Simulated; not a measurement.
# Sn8Ru2Mo2, PBEsol: a self-consistent calculation at fixed positions

Program: an electronic-structure code (development build), plane waves with its own PAW datasets. The cell is a known structure type with other elements put in, at an estimated volume. It was generated, and needn't be a real material.

## Input

Lengths are in Å, energies in eV and positions fractional. Keys for the starting density, mixing and convergence are left out.

```yaml
crystal:
  lattice:
    - [0.0, 6.765684, 0.0]
    - [6.765684, 0.0, 0.0]
    - [3.382842, 3.382842, -5.70255]
  atoms:
    - { symbol: Sn, position: [0.70283, 0.52337, 0.2738] }
    - { symbol: Sn, position: [0.52337, 0.02337, 0.2738] }
    - { symbol: Sn, position: [0.02337, 0.20283, 0.2738] }
    - { symbol: Sn, position: [0.20283, 0.70283, 0.2738] }
    - { symbol: Sn, position: [0.79717, 0.29717, 0.7262] }
    - { symbol: Sn, position: [0.97663, 0.79717, 0.7262] }
    - { symbol: Sn, position: [0.47663, 0.97663, 0.7262] }
    - { symbol: Sn, position: [0.29717, 0.47663, 0.7262] }
    - { symbol: Ru, position: [0.25, 0.25, 0.5] }
    - { symbol: Ru, position: [0.75, 0.75, 0.5] }
    - { symbol: Mo, position: [0.0, 0.0, 0.0] }
    - { symbol: Mo, position: [0.5, 0.5, 0.0] }
kpoints:
  mp_grid: { grid: [3, 3, 3], shift: [0.0, 0.0, 0.0] }
magnetization:
  spin_polarized: false
scf:
  occupations: { method: fermi_dirac }
  lower_state_search: "off"
hamiltonian:
  pseudopotentials: { kind: paw }
  xc: pbesol
basis:
  ecutwfc: 420
```

## Result

- Free energy: -69025.1359 eV per cell, -5752.0947 eV per atom (its zero depends on the PAW datasets)
- Energy extrapolated to zero smearing: -69024.9501 eV per cell
- Valence electrons: 172
- k-points at the start of the run: 6
- Spin: not polarised

Electrons near each atom are the smooth valence density's integral over a sphere (radii in Å: Sn 1.40, Ru 1.40, Mo 1.40). The spheres may overlap, only waves up to 11 Å⁻¹ are summed, and the values aren't ionic charges.

| Atom | Electrons |
|---|---|
| Sn 1 | 12.27 |
| Sn 2 | 12.27 |
| Sn 3 | 12.27 |
| Sn 4 | 12.27 |
| Sn 5 | 12.27 |
| Sn 6 | 12.27 |
| Sn 7 | 12.27 |
| Sn 8 | 12.27 |
| Ru 9 | 15.13 |
| Ru 10 | 15.13 |
| Mo 11 | 12.48 |
| Mo 12 | 12.48 |

Long-wave Fourier components of the smooth valence density, as its integral over the cell times exp(-iG·r), in electrons:

| h k l | d, Å | Re | Im |
|---|---|---|---|
| 0 0 1 | 5.702 | -18.1 | 0.00 |
| 1 1 1 | 4.784 | 22.6 | 0.00 |
| 1 -1 0 | 4.784 | 22.6 | 0.00 |
| 1 1 0 | 3.665 | -0.96 | 0.00 |
| 1 1 2 | 3.665 | -0.96 | 0.00 |
| 1 -1 1 | 3.665 | -0.96 | 0.00 |
| 1 -1 -1 | 3.665 | -0.96 | 0.00 |
| 0 2 1 | 3.383 | 7.97 | 0.00 |
| 2 0 1 | 3.383 | 7.97 | 0.00 |
| 1 2 1 | 2.925 | 31.6 | 0.00 |
| 1 2 2 | 2.925 | 31.6 | 0.00 |
| 1 -2 0 | 2.925 | -31.6 | 0.00 |
| 1 -2 -1 | 2.925 | -31.6 | 0.00 |
| 2 1 1 | 2.925 | -31.6 | 0.00 |

This state isn't known to be the ground state.
